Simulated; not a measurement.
# Tl3Pd3Gd3, a composed functional: a self-consistent calculation at fixed positions

Program: an electronic-structure code (development build), plane waves with its own PAW datasets. The cell matches entry 1523616 of the Crystallography Open Database, at 1.042 times its volume per atom.

## Input

Lengths are in Å, energies in eV and positions fractional. Keys for the starting density, mixing and convergence are left out.

```yaml
crystal:
  lattice:
    - [7.87204895, 0.0, 0.0]
    - [-3.93602447, 6.81739104, 0.0]
    - [0.0, 0.0, 3.85898665]
  atoms:
    - { symbol: Tl, position: [0.245, 0.0, 0.0] }
    - { symbol: Tl, position: [0.755, 0.755, 0.0] }
    - { symbol: Tl, position: [0.0, 0.245, 0.0] }
    - { symbol: Pd, position: [0.0, 0.0, 0.5] }
    - { symbol: Pd, position: [0.3333, 0.6667, 0.0] }
    - { symbol: Pd, position: [0.6667, 0.3333, 0.0] }
    - { symbol: Gd, position: [0.585, 0.0, 0.5] }
    - { symbol: Gd, position: [0.415, 0.415, 0.5] }
    - { symbol: Gd, position: [0.0, 0.585, 0.5] }
kpoints:
  mp_grid: { grid: [3, 3, 5], shift: [0.0, 0.0, 0.0] }
magnetization:
  spin_polarized: false
scf:
  occupations: { method: fermi_dirac, width: 0.0297 }
  lower_state_search: "off"
hamiltonian:
  pseudopotentials: { kind: paw }
  xc: { exchange: { rpw86: 0.87, rpbe: 0.13 }, correlation: lda }
basis:
  ecutwfc: 420
```

## Result

- Free energy: -84408.3240 eV per cell, -9378.7027 eV per atom (its zero depends on the PAW datasets)
- Energy extrapolated to zero smearing: -84408.2810 eV per cell
- Valence electrons: 147
- k-points at the start of the run: 12
- Spin: not polarised

Electrons near each atom are the smooth valence density's integral over a sphere (radii in Å: Tl 1.40, Pd 1.40, Gd 1.40). The spheres may overlap, only waves up to 11 Å⁻¹ are summed, and the values aren't ionic charges.

| Atom | Electrons |
|---|---|
| Tl 1 | 11.50 |
| Tl 2 | 11.50 |
| Tl 3 | 11.50 |
| Pd 4 | 17.51 |
| Pd 5 | 17.36 |
| Pd 6 | 17.36 |
| Gd 7 | 15.88 |
| Gd 8 | 15.88 |
| Gd 9 | 15.88 |

Long-wave Fourier components of the smooth valence density, as its integral over the cell times exp(-iG·r), in electrons:

| h k l | d, Å | Re | Im |
|---|---|---|---|
| 1 -1 0 | 6.817 | 0.58 | 0.00 |
| 1 0 0 | 6.817 | 0.60 | 0.00 |
| 0 1 0 | 6.817 | 0.60 | 0.00 |
| 1 -2 0 | 3.936 | 17.7 | 7.07 |
| 2 -1 0 | 3.936 | 17.7 | -7.07 |
| 1 1 0 | 3.936 | 17.7 | 7.07 |
| 0 0 1 | 3.859 | 2.07 | 0.00 |
| 2 -2 0 | 3.409 | 15.0 | 0.00 |
| 2 0 0 | 3.409 | 15.0 | 0.00 |
| 0 2 0 | 3.409 | 15.0 | 0.00 |
| 1 -1 1 | 3.358 | -8.99 | 0.00 |
| 1 -1 -1 | 3.358 | -8.99 | 0.00 |
| 0 1 1 | 3.358 | -8.98 | 0.00 |
| 0 1 -1 | 3.358 | -8.98 | 0.00 |

A later search on this cell and these settings reached a state 90 meV per atom lower, so the state above isn't the ground state.
